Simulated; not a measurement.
# Eu2Ti6, PBE +U: a self-consistent calculation at fixed positions

Program: an electronic-structure code (development build), plane waves with its own PAW datasets. The cell is a known structure type with other elements put in, at an estimated volume. It was generated, and needn't be a real material.

## Input

Lengths are in Å, energies in eV and positions fractional. Keys for the starting density, mixing and convergence are left out.

```yaml
crystal:
  lattice:
    - [4.130308, 4.130308, 0.0]
    - [4.130308, -4.130308, 0.0]
    - [0.0, 0.0, 4.130308]
  atoms:
    - { symbol: Eu, position: [0.0, 0.0, 0.0], spin: 7, spin_axis: [0.91628, 0.02058, 0.40002] }
    - { symbol: Eu, position: [0.5, 0.5, 0.0], spin: 7, spin_axis: [0.15155, 0.80717, 0.57054] }
    - { symbol: Ti, position: [0.25, 0.75, 0.5], spin: 1, spin_axis: [0.82423, -0.45586, -0.33592] }
    - { symbol: Ti, position: [0.75, 0.25, 0.5], spin: 1, spin_axis: [-0.90382, -0.42149, 0.0739] }
    - { symbol: Ti, position: [0.25, 0.25, 0.5], spin: 1, spin_axis: [-0.89316, -0.44972, 0.00323] }
    - { symbol: Ti, position: [0.75, 0.75, 0.5], spin: 1, spin_axis: [0.92861, -0.34818, -0.12824] }
    - { symbol: Ti, position: [0.0, 0.5, 0.0], spin: 1, spin_axis: [0.78798, -0.49346, 0.36821] }
    - { symbol: Ti, position: [0.5, 0.0, 0.0], spin: 1, spin_axis: [-0.93305, 0.17576, 0.31389] }
kpoints:
  mp_grid: { grid: [3, 3, 4], shift: [0.5, 0.5, 0.0] }
magnetization:
  noncollinear: true
  spin_orbit: false
scf:
  occupations: { method: fermi_dirac }
hamiltonian:
  pseudopotentials: { kind: paw }
  xc: pbe
  hubbard:
    sites:
      - { species: Eu, l: f, u_eff: 2.4 }
      - { species: Ti, l: d, u_eff: 1.71 }
    projectors: all-electron-ortho-atomic
basis:
  ecutwfc: 420
```

## Result

- Free energy: -32516.0048 eV per cell, -4064.5006 eV per atom (its zero depends on the PAW datasets)
- Energy extrapolated to zero smearing: -32515.8795 eV per cell
- Valence electrons: 106
- k-points at the start of the run: 36
- Spin: spinor wavefunctions
- Total spin moment of the cell: about (8.0, 6.2, 7.2) μB

Electrons near each atom are the smooth valence density's integral over a sphere (radii in Å: Eu 1.40, Ti 1.40). The spheres may overlap, only waves up to 11 Å⁻¹ are summed, and the values aren't ionic charges. The spin moments are the program's own, under a smooth weight round each atom that overlaps its neighbours', so an atom can show some of a neighbour's spin and they needn't add up to the total.

| Atom | Electrons | Spin moment (x, y, z), μB |
|---|---|---|
| Eu 1 | 15.35 | 4.07, 3.19, 3.68 |
| Eu 2 | 15.35 | 4.08, 3.18, 3.68 |
| Ti 3 | 11.01 | -0.11, -0.09, -0.10 |
| Ti 4 | 11.01 | -0.11, -0.09, -0.10 |
| Ti 5 | 11.01 | -0.11, -0.09, -0.10 |
| Ti 6 | 11.01 | -0.11, -0.09, -0.10 |
| Ti 7 | 11.01 | -0.13, -0.10, -0.12 |
| Ti 8 | 11.01 | -0.13, -0.10, -0.12 |

Eigenvalues of the Hubbard occupation matrices (spin and orbital together):

- Eu 1 4f: 0.00 0.00 0.00 0.01 0.01 0.01 0.02 0.87 0.95 0.95 0.95 0.98 0.98 0.98
- Eu 2 4f: 0.00 0.00 0.00 0.01 0.01 0.01 0.02 0.87 0.95 0.95 0.95 0.98 0.98 0.98
- Ti 3 3d: 0.15 0.19 0.23 0.25 0.26 0.27 0.29 0.40 0.41 0.42
- Ti 4 3d: 0.15 0.19 0.23 0.25 0.26 0.27 0.29 0.40 0.41 0.42
- Ti 5 3d: 0.15 0.19 0.23 0.25 0.26 0.27 0.29 0.40 0.41 0.42
- Ti 6 3d: 0.15 0.19 0.23 0.25 0.26 0.27 0.29 0.40 0.41 0.42
- Ti 7 3d: 0.15 0.19 0.23 0.25 0.26 0.28 0.28 0.40 0.43 0.43
- Ti 8 3d: 0.15 0.19 0.23 0.25 0.26 0.28 0.28 0.40 0.43 0.43

Long-wave Fourier components of the smooth valence density, as its integral over the cell times exp(-iG·r), in electrons:

| h k l | d, Å | Re | Im |
|---|---|---|---|
| 0 0 1 | 4.130 | 6.59 | 0.00 |
| 1 1 0 | 4.130 | 6.58 | 0.00 |
| 1 -1 0 | 4.130 | 6.58 | 0.00 |
| 0 2 0 | 2.921 | 4.72 | 0.00 |
| 1 1 1 | 2.921 | 4.73 | 0.00 |
| 1 1 -1 | 2.921 | 4.73 | 0.00 |
| 1 -1 1 | 2.921 | 4.73 | 0.00 |
| 1 -1 -1 | 2.921 | 4.73 | 0.00 |
| 2 0 0 | 2.921 | 4.72 | 0.00 |
| 0 2 1 | 2.385 | 50.3 | 0.00 |
| 0 2 -1 | 2.385 | 50.3 | 0.00 |
| 2 0 1 | 2.385 | 50.3 | 0.00 |
| 2 0 -1 | 2.385 | 50.3 | 0.00 |
| 0 0 2 | 2.065 | 42.5 | 0.00 |

This state isn't known to be the ground state.
